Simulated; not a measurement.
# Ba2Ti2O6, r2SCAN: a self-consistent calculation at fixed positions

Program: an electronic-structure code (development build), plane waves with its own PAW datasets. The cell matches entry 9014273 of the Crystallography Open Database, at 0.985 times its volume per atom.

## Input

Lengths are in Å, energies in eV and positions fractional. Keys for the starting density, mixing and convergence are left out.

```yaml
crystal:
  lattice:
    - [3.96568381, 3.96568381, 0.0]
    - [3.96568381, -3.96568381, 0.0]
    - [0.0, 0.0, 4.00547994]
  atoms:
    - { symbol: Ba, position: [0.0, 0.0, 0.0] }
    - { symbol: Ba, position: [0.5, 0.5, 0.0] }
    - { symbol: Ti, position: [0.0, 0.5, 0.265] }
    - { symbol: Ti, position: [0.5, 0.0, 0.265] }
    - { symbol: O, position: [0.0, 0.5, 0.977] }
    - { symbol: O, position: [0.5, 0.0, 0.977] }
    - { symbol: O, position: [0.25, 0.25, 0.236] }
    - { symbol: O, position: [0.75, 0.75, 0.236] }
    - { symbol: O, position: [0.25, 0.75, 0.236] }
    - { symbol: O, position: [0.75, 0.25, 0.236] }
kpoints:
  mp_grid: { grid: [3, 3, 5], shift: [0.5, 0.5, 0.0] }
magnetization:
  spin_polarized: true
scf:
  occupations: { method: fermi_dirac }
hamiltonian:
  pseudopotentials: { kind: paw }
  xc: r2scan
basis:
  ecutwfc: 500
```

## Result

- Free energy: -20330.1828 eV per cell, -2033.0183 eV per atom (its zero depends on the PAW datasets)
- Energy extrapolated to zero smearing: -20330.1828 eV per cell
- Valence electrons: 80
- k-points at the start of the run: 9
- Spin: collinear, with every site's spin moment under 0.01 μB

Electrons near each atom are the smooth valence density's integral over a sphere (radii in Å: Ba 1.40, Ti 1.40, O 0.95). The spheres may overlap, only waves up to 11 Å⁻¹ are summed, and the values aren't ionic charges.

| Atom | Electrons |
|---|---|
| Ba 1 | 8.00 |
| Ba 2 | 8.00 |
| Ti 3 | 15.56 |
| Ti 4 | 15.56 |
| O 5 | 7.41 |
| O 6 | 7.41 |
| O 7 | 5.94 |
| O 8 | 5.94 |
| O 9 | 5.94 |
| O 10 | 5.94 |

Long-wave Fourier components of the smooth valence density, as its integral over the cell times exp(-iG·r), in electrons:

| h k l | d, Å | Re | Im |
|---|---|---|---|
| 0 0 1 | 4.005 | 20.9 | -37.0 |
| 1 1 0 | 3.966 | -17.0 | 0.00 |
| 1 -1 0 | 3.966 | -17.0 | 0.00 |
| 1 1 1 | 2.818 | -0.81 | 13.0 |
| 1 1 -1 | 2.818 | -0.81 | -13.0 |
| 1 -1 1 | 2.818 | -0.81 | 13.0 |
| 1 -1 -1 | 2.818 | -0.81 | -13.0 |
| 0 2 0 | 2.804 | 11.2 | 0.00 |
| 2 0 0 | 2.804 | 11.2 | 0.00 |
| 0 2 1 | 2.297 | 8.26 | 4.10 |
| 0 2 -1 | 2.297 | 8.26 | -4.10 |
| 2 0 1 | 2.297 | 8.26 | 4.10 |
| 2 0 -1 | 2.297 | 8.26 | -4.10 |
| 0 0 2 | 2.003 | -13.8 | 1.87 |

This state isn't known to be the ground state.
